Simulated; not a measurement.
# Ga4O8H4, r2SCAN: a self-consistent calculation at fixed positions

Program: an electronic-structure code (development build), plane waves with its own PAW datasets. The cell is disordered. It was generated, and needn't be a real material.

## Input

Lengths are in Å, energies in eV and positions fractional. Keys for the starting density, mixing and convergence are left out.

```yaml
crystal:
  lattice:
    - [6.377688, -0.189747, 0.356981]
    - [-0.609914, 4.21531, 0.30303]
    - [-0.039832, 0.162761, 5.553266]
  atoms:
    - { symbol: Ga, position: [0.467488, 0.415682, 0.352831] }
    - { symbol: Ga, position: [0.745442, 0.017398, 0.431022] }
    - { symbol: Ga, position: [0.106091, 0.145745, 0.138021] }
    - { symbol: Ga, position: [0.802474, 0.508914, 0.721303] }
    - { symbol: O, position: [0.235011, 0.681853, 0.051321] }
    - { symbol: O, position: [0.023597, 0.156636, 0.753812] }
    - { symbol: O, position: [0.930655, 0.619619, 0.098164] }
    - { symbol: O, position: [0.551053, 0.836714, 0.800132] }
    - { symbol: O, position: [0.73489, 0.036293, 0.01404] }
    - { symbol: O, position: [0.283432, 0.011167, 0.795067] }
    - { symbol: O, position: [0.355006, 0.886546, 0.307443] }
    - { symbol: O, position: [0.385285, 0.424783, 0.86888] }
    - { symbol: H, position: [0.38671, 0.84273, 0.588368] }
    - { symbol: H, position: [0.072215, 0.064275, 0.498973] }
    - { symbol: H, position: [0.010197, 0.769666, 0.419564] }
    - { symbol: H, position: [0.602314, 0.553481, 0.0057] }
kpoints:
  mp_grid: { grid: [3, 4, 3], shift: [0.0, 0.0, 0.5] }
magnetization:
  spin_polarized: false
scf:
  occupations: { method: fermi_dirac, width: 0.0581 }
  lower_state_search: "off"
hamiltonian:
  pseudopotentials: { kind: paw }
  xc: r2scan
basis:
  ecutwfc: 500
```

## Result

- Free energy: -19740.6096 eV per cell, -1233.7881 eV per atom (its zero depends on the PAW datasets)
- Energy extrapolated to zero smearing: -19740.5718 eV per cell
- Valence electrons: 104
- k-points at the start of the run: 19
- Spin: not polarised

Electrons near each atom are the smooth valence density's integral over a sphere (radii in Å: Ga 1.40, O 0.95, H 0.66). The spheres may overlap, only waves up to 11 Å⁻¹ are summed, and the values aren't ionic charges.

| Atom | Electrons |
|---|---|
| Ga 1 | 11.78 |
| Ga 2 | 11.87 |
| Ga 3 | 11.85 |
| Ga 4 | 11.76 |
| O 5 | 5.38 |
| O 6 | 5.48 |
| O 7 | 5.40 |
| O 8 | 5.42 |
| O 9 | 5.39 |
| O 10 | 5.37 |
| O 11 | 5.52 |
| O 12 | 5.38 |
| H 13 | 0.48 |
| H 14 | 0.53 |
| H 15 | 0.53 |
| H 16 | 0.48 |

Long-wave Fourier components of the smooth valence density, as the integral over the cell of the density times exp(-iG·r), in electrons:

| h k l | d, Å | Re | Im |
|---|---|---|---|
| 1 0 0 | 6.286 | -1.91 | 2.53 |
| 0 0 1 | 5.515 | 6.94 | -1.98 |
| 1 0 1 | 4.288 | 1.37 | -11.1 |
| 0 1 0 | 4.184 | 6.81 | -5.13 |
| 1 0 -1 | 4.016 | 18.8 | -14.0 |
| 1 -1 0 | 3.801 | 9.21 | 4.23 |
| 0 1 1 | 3.526 | -4.38 | -3.62 |
| 1 1 0 | 3.233 | 4.31 | -6.75 |
| 1 -1 -1 | 3.222 | -5.27 | 5.17 |
| 0 1 -1 | 3.169 | 0.89 | 8.04 |
| 2 0 0 | 3.143 | -7.13 | 7.66 |
| 1 -1 1 | 3.045 | 4.74 | -4.32 |
| 1 1 1 | 2.947 | 11.6 | -15.5 |
| 2 0 1 | 2.812 | -5.08 | -12.6 |

This state isn't known to be the ground state.
